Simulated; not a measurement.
# Ir3V, PBE: a self-consistent calculation at fixed positions

Program: an electronic-structure code (development build), plane waves with its own PAW datasets. The cell is a known structure type with other elements put in, at an estimated volume. It was generated, and needn't be a real material.

## Input

Lengths are in Å, energies in eV and positions fractional. Keys for the starting density, mixing and convergence are left out.

```yaml
crystal:
  lattice:
    - [0.0, 3.74361701, 0.0]
    - [3.74361701, 0.0, 0.0]
    - [1.87180801, 1.87180801, -3.81802152]
  atoms:
    - { symbol: Ir, position: [0.5, 0.5, 0.0], spin: 1, spin_axis: [-0.17152, 0.34473, 0.9229] }
    - { symbol: V, position: [0.0, 0.0, 0.0], spin: 2, spin_axis: [0.13081, 0.96816, 0.21342] }
    - { symbol: Ir, position: [0.75, 0.25, 0.5], spin: 1, spin_axis: [-0.3135, 0.92582, -0.21113] }
    - { symbol: Ir, position: [0.25, 0.75, 0.5], spin: 1, spin_axis: [-0.74191, -0.59598, 0.30721] }
kpoints:
  mp_grid: { grid: [5, 5, 5], shift: [0.0, 0.0, 0.5] }
magnetization:
  noncollinear: true
  spin_orbit: false
scf:
  occupations: { method: fermi_dirac }
hamiltonian:
  pseudopotentials: { kind: paw }
  xc: pbe
basis:
  ecutwfc: 420
```

## Result

- Free energy: -38719.8206 eV per cell, -9679.9551 eV per atom (its zero depends on the PAW datasets)
- Energy extrapolated to zero smearing: -38719.7755 eV per cell
- Valence electrons: 64
- k-points at the start of the run: 24
- Spin: spinor wavefunctions, with every site's spin moment under 0.01 μB

Electrons near each atom are the smooth valence density's integral over a sphere (radii in Å: Ir 1.40, V 1.40). The spheres may overlap, only waves up to 11 Å⁻¹ are summed, and the values aren't ionic charges.

| Atom | Electrons |
|---|---|
| Ir 1 | 16.34 |
| V 2 | 12.70 |
| Ir 3 | 16.38 |
| Ir 4 | 16.38 |

Long-wave Fourier components of the smooth valence density, as its integral over the cell times exp(-iG·r), in electrons:

| h k l | d, Å | Re | Im |
|---|---|---|---|
| 0 0 1 | 3.818 | -2.38 | 0.00 |
| 0 1 0 | 3.361 | -1.96 | 0.00 |
| 0 1 1 | 3.361 | -1.96 | 0.00 |
| 1 0 0 | 3.361 | -1.96 | 0.00 |
| 1 0 1 | 3.361 | -1.96 | 0.00 |
| 1 1 1 | 2.647 | -1.12 | 0.00 |
| 1 -1 0 | 2.647 | -1.12 | 0.00 |
| 1 1 0 | 2.175 | 25.8 | 0.00 |
| 1 -1 1 | 2.175 | 25.8 | 0.00 |
| 1 1 2 | 2.175 | 25.8 | 0.00 |
| 1 -1 -1 | 2.175 | 25.8 | 0.00 |
| 0 1 -1 | 2.105 | -0.23 | 0.00 |
| 1 0 2 | 2.105 | -0.23 | 0.00 |
| 0 1 2 | 2.105 | -0.23 | 0.00 |

This state isn't known to be the ground state.
